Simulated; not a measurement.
# Na2V2F4O4, r2SCAN: a self-consistent calculation at fixed positions

Program: an electronic-structure code (development build), plane waves with its own PAW datasets. The cell is strained, with displaced atoms. It was generated, and needn't be a real material.

## Input

Lengths are in Å, energies in eV and positions fractional. Keys for the starting density, mixing and convergence are left out.

```yaml
crystal:
  lattice:
    - [6.32082494, -0.00622857, -0.05088845]
    - [-0.00349438, 3.54329311, -0.00485546]
    - [-2.52695777, -0.0067221, 6.80308655]
  atoms:
    - { symbol: Na, position: [0.6307266, 0.73701673, 0.20683848] }
    - { symbol: Na, position: [0.36390511, 0.25009004, 0.79269417] }
    - { symbol: V, position: [0.13579127, 0.25970202, 0.21489813] }
    - { symbol: V, position: [0.86063315, 0.74869014, 0.7808275] }
    - { symbol: F, position: [0.62287584, 0.74059843, 0.88183459] }
    - { symbol: F, position: [0.37571773, 0.22686899, 0.11800364] }
    - { symbol: F, position: [0.13694522, 0.72630421, 0.75317195] }
    - { symbol: F, position: [0.86524935, 0.23097239, 0.24637229] }
    - { symbol: O, position: [0.90378361, 0.23113952, 0.85482079] }
    - { symbol: O, position: [0.09521691, 0.73644706, 0.14631277] }
    - { symbol: O, position: [0.71634571, 0.75538294, 0.55775043] }
    - { symbol: O, position: [0.29067293, 0.25283456, 0.44698707] }
kpoints:
  mp_grid: { grid: [3, 5, 3], shift: [0.0, 0.0, 0.5] }
magnetization:
  spin_polarized: false
scf:
  occupations: { method: cold, width: 0.0304 }
  lower_state_search: "off"
hamiltonian:
  pseudopotentials: { kind: paw }
  xc: r2scan
basis:
  ecutwfc: 500
```

## Result

- Free energy: -14336.3896 eV per cell, -1194.6991 eV per atom (its zero depends on the PAW datasets)
- Energy extrapolated to zero smearing: -14336.3896 eV per cell
- Valence electrons: 96
- k-points at the start of the run: 23
- Spin: not polarised

Electrons near each atom are the smooth valence density's integral over a sphere (radii in Å: Na 1.40, V 1.40, F 0.96, O 0.95). The spheres may overlap, only waves up to 11 Å⁻¹ are summed, and the values aren't ionic charges.

| Atom | Electrons |
|---|---|
| Na 1 | 8.37 |
| Na 2 | 8.40 |
| V 3 | 14.42 |
| V 4 | 14.62 |
| F 5 | 6.77 |
| F 6 | 6.77 |
| F 7 | 6.77 |
| F 8 | 6.78 |
| O 9 | 5.77 |
| O 10 | 5.78 |
| O 11 | 5.78 |
| O 12 | 5.69 |

Long-wave Fourier components of the smooth valence density, as its integral over the cell times exp(-iG·r), in electrons:

| h k l | d, Å | Re | Im |
|---|---|---|---|
| 0 0 1 | 6.782 | 15.5 | 0.22 |
| 1 0 0 | 5.907 | 9.55 | -0.07 |
| 1 0 -1 | 5.535 | 11.1 | -0.13 |
| 1 0 1 | 3.831 | -7.11 | -0.17 |
| 0 1 0 | 3.543 | -0.63 | 0.03 |
| 1 0 -2 | 3.534 | -7.68 | 0.19 |
| 0 0 2 | 3.391 | -33.7 | -0.68 |
| 2 0 -1 | 3.149 | 24.7 | 0.56 |
| 0 1 -1 | 3.144 | 17.9 | 0.31 |
| 0 1 1 | 3.137 | -17.6 | -0.61 |
| 1 -1 0 | 3.042 | 25.1 | 1.23 |
| 1 1 0 | 3.035 | -25.7 | 0.84 |
| 1 -1 -1 | 2.985 | -14.4 | -0.54 |
| 1 1 -1 | 2.984 | 14.9 | -0.62 |

This state isn't known to be the ground state.
